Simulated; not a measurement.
# Sc5Pd4Si6, r2SCAN +U: a self-consistent calculation at fixed positions

Program: an electronic-structure code (development build), plane waves with its own PAW datasets. The cell is a slab in vacuum. It was generated, and needn't be a real material.

## Input

Lengths are in Å, energies in eV and positions fractional. Keys for the starting density, mixing and convergence are left out.

```yaml
crystal:
  lattice:
    - [8.03013, 0.0, 0.0]
    - [-2.76017, -7.615328, 0.0]
    - [0.0, 0.0, 20.35994264]
  atoms:
    - { symbol: Sc, position: [0.939518, 0.051462, 0.54886844] }
    - { symbol: Sc, position: [0.265422, 0.72426, 0.41748644] }
    - { symbol: Sc, position: [0.680759, 0.308611, 0.49996288] }
    - { symbol: Sc, position: [0.637645, 0.683835, 0.45428725] }
    - { symbol: Sc, position: [0.305408, 0.351738, 0.45296082] }
    - { symbol: Pd, position: [0.365181, 0.15716, 0.57361868] }
    - { symbol: Pd, position: [0.827415, 0.621335, 0.58251356] }
    - { symbol: Pd, position: [0.511143, 0.939305, 0.52013619] }
    - { symbol: Pd, position: [0.059103, 0.490408, 0.51846949] }
    - { symbol: Si, position: [0.712766, 0.036924, 0.43353634] }
    - { symbol: Si, position: [0.976202, 0.281519, 0.42718649] }
    - { symbol: Si, position: [0.237098, 0.012638, 0.48414544] }
    - { symbol: Si, position: [0.989405, 0.76276, 0.48476043] }
    - { symbol: Si, position: [0.345497, 0.628457, 0.54084214] }
    - { symbol: Si, position: [0.519013, 0.468253, 0.56384169] }
kpoints:
  mp_grid: { grid: [3, 3, 1], shift: [0.0, 0.0, 0.0] }
magnetization:
  spin_polarized: false
scf:
  occupations: { method: fermi_dirac }
  lower_state_search: "off"
hamiltonian:
  pseudopotentials: { kind: paw }
  xc: r2scan
  hubbard:
    projectors: all-electron-ortho-atomic
    sites: [{ species: Pd, l: d, u: 4.5, j: 0.67 }]
efield:
  axis: 3
  dipole_correction: true
basis:
  ecutwfc: 500
```

## Result

- Free energy: -42474.1666 eV per cell, -2831.6111 eV per atom (its zero depends on the PAW datasets)
- Energy extrapolated to zero smearing: -42473.9929 eV per cell
- Valence electrons: 151
- k-points at the start of the run: 5
- Spin: not polarised

Electrons near each atom are the smooth valence density's integral over a sphere (radii in Å: Sc 1.40, Pd 1.40, Si 1.40). The spheres may overlap, only waves up to 11 Å⁻¹ are summed, and the values aren't ionic charges.

| Atom | Electrons |
|---|---|
| Sc 1 | 9.28 |
| Sc 2 | 9.42 |
| Sc 3 | 9.57 |
| Sc 4 | 9.48 |
| Sc 5 | 9.57 |
| Pd 6 | 17.54 |
| Pd 7 | 17.39 |
| Pd 8 | 17.59 |
| Pd 9 | 17.64 |
| Si 10 | 3.40 |
| Si 11 | 3.31 |
| Si 12 | 3.68 |
| Si 13 | 3.49 |
| Si 14 | 3.69 |
| Si 15 | 3.67 |

Eigenvalues of the Hubbard occupation matrices (for one spin):

- Pd 6 4d: 0.93 0.95 0.95 0.97 0.97
- Pd 7 4d: 0.93 0.95 0.96 0.97 0.97
- Pd 8 4d: 0.91 0.94 0.95 0.96 0.98
- Pd 9 4d: 0.91 0.94 0.95 0.96 0.98

Long-wave Fourier components of the smooth valence density, as its integral over the cell times exp(-iG·r), in electrons:

| h k l | d, Å | Re | Im |
|---|---|---|---|
| 0 0 1 | 20.360 | -140 | 11.3 |
| 0 0 2 | 10.180 | 111 | -20.1 |
| 0 1 0 | 7.615 | -9.26 | 2.02 |
| 1 0 0 | 7.550 | -9.32 | -3.29 |
| 0 1 1 | 7.133 | 11.9 | -0.07 |
| 0 1 -1 | 7.133 | 4.49 | -2.32 |
| 1 0 1 | 7.079 | 3.23 | 4.16 |
| 1 0 -1 | 7.079 | 14.5 | 1.76 |
| 0 0 3 | 6.787 | -73.2 | 24.8 |
| 1 -1 0 | 6.603 | -10.3 | -8.72 |
| 1 -1 1 | 6.281 | 26.5 | 10.1 |
| 1 -1 -1 | 6.281 | -4.50 | 2.81 |
| 0 1 2 | 6.098 | -12.2 | -3.79 |
| 0 1 -2 | 6.098 | 1.19 | 1.86 |

This state isn't known to be the ground state.
